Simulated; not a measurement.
# Pd6Lu2B2, a composed functional: a self-consistent calculation at fixed positions

Program: an electronic-structure code (development build), plane waves with its own PAW datasets. The cell matches entry 1511229 of the Crystallography Open Database, at 1.010 times its volume per atom.

## Input

Lengths are in Å, energies in eV and positions fractional. Keys for the starting density, mixing and convergence are left out.

```yaml
crystal:
  lattice:
    - [4.10357743, 4.10357743, 0.0]
    - [0.0, 4.10357743, 4.10357743]
    - [4.10357743, 0.0, 4.10357743]
  atoms:
    - { symbol: Pd, position: [0.0, 0.5, 0.0] }
    - { symbol: Pd, position: [0.5, 0.0, 0.5] }
    - { symbol: Pd, position: [0.0, 0.0, 0.5] }
    - { symbol: Pd, position: [0.5, 0.5, 0.0] }
    - { symbol: Pd, position: [0.0, 0.5, 0.5] }
    - { symbol: Pd, position: [0.5, 0.0, 0.0] }
    - { symbol: Lu, position: [0.0, 0.0, 0.0] }
    - { symbol: Lu, position: [0.5, 0.5, 0.5] }
    - { symbol: B, position: [0.25, 0.25, 0.25] }
    - { symbol: B, position: [0.75, 0.75, 0.75] }
kpoints:
  mp_grid: { grid: [4, 4, 4], shift: [0.0, 0.0, 0.0] }
magnetization:
  spin_polarized: false
scf:
  occupations: { method: fermi_dirac }
hamiltonian:
  pseudopotentials: { kind: paw }
  xc:
    exchange: { pbe: { weight: 1.0, kappa: 0.61, mu: 0.1238 } }
    correlation: { pbe: 1.0 }
basis:
  ecutwfc: 420
```

## Result

- Free energy: -70880.3529 eV per cell, -7088.0353 eV per atom (its zero depends on the PAW datasets)
- Energy extrapolated to zero smearing: -70880.2542 eV per cell
- Valence electrons: 164
- k-points at the start of the run: 8
- Spin: not polarised

Electrons near each atom are the smooth valence density's integral over a sphere (radii in Å: Pd 1.40, Lu 1.40, B 1.15). The spheres may overlap, only waves up to 11 Å⁻¹ are summed, and the values aren't ionic charges.

| Atom | Electrons |
|---|---|
| Pd 1 | 17.73 |
| Pd 2 | 17.73 |
| Pd 3 | 17.73 |
| Pd 4 | 17.73 |
| Pd 5 | 17.73 |
| Pd 6 | 17.73 |
| Lu 7 | 22.98 |
| Lu 8 | 22.98 |
| B 9 | 3.55 |
| B 10 | 3.55 |

Long-wave Fourier components of the smooth valence density, as its integral over the cell times exp(-iG·r), in electrons:

| h k l | d, Å | Re | Im |
|---|---|---|---|
| 0 1 1 | 4.104 | 7.80 | 0.00 |
| 1 0 1 | 4.104 | 7.80 | 0.00 |
| 1 1 0 | 4.104 | 7.80 | 0.00 |
| 0 1 -1 | 2.902 | 13.5 | 0.00 |
| 1 0 -1 | 2.902 | 13.5 | 0.00 |
| 1 1 2 | 2.902 | 13.5 | 0.00 |
| 1 2 1 | 2.902 | 13.5 | 0.00 |
| 1 -1 0 | 2.902 | 13.5 | 0.00 |
| 2 1 1 | 2.902 | 13.5 | 0.00 |
| 0 0 2 | 2.369 | 82.7 | 0.00 |
| 0 2 0 | 2.369 | 82.7 | 0.00 |
| 2 0 0 | 2.369 | 82.7 | 0.00 |
| 2 2 2 | 2.369 | 82.7 | 0.00 |
| 0 2 2 | 2.052 | 72.6 | 0.00 |

This state isn't known to be the ground state.
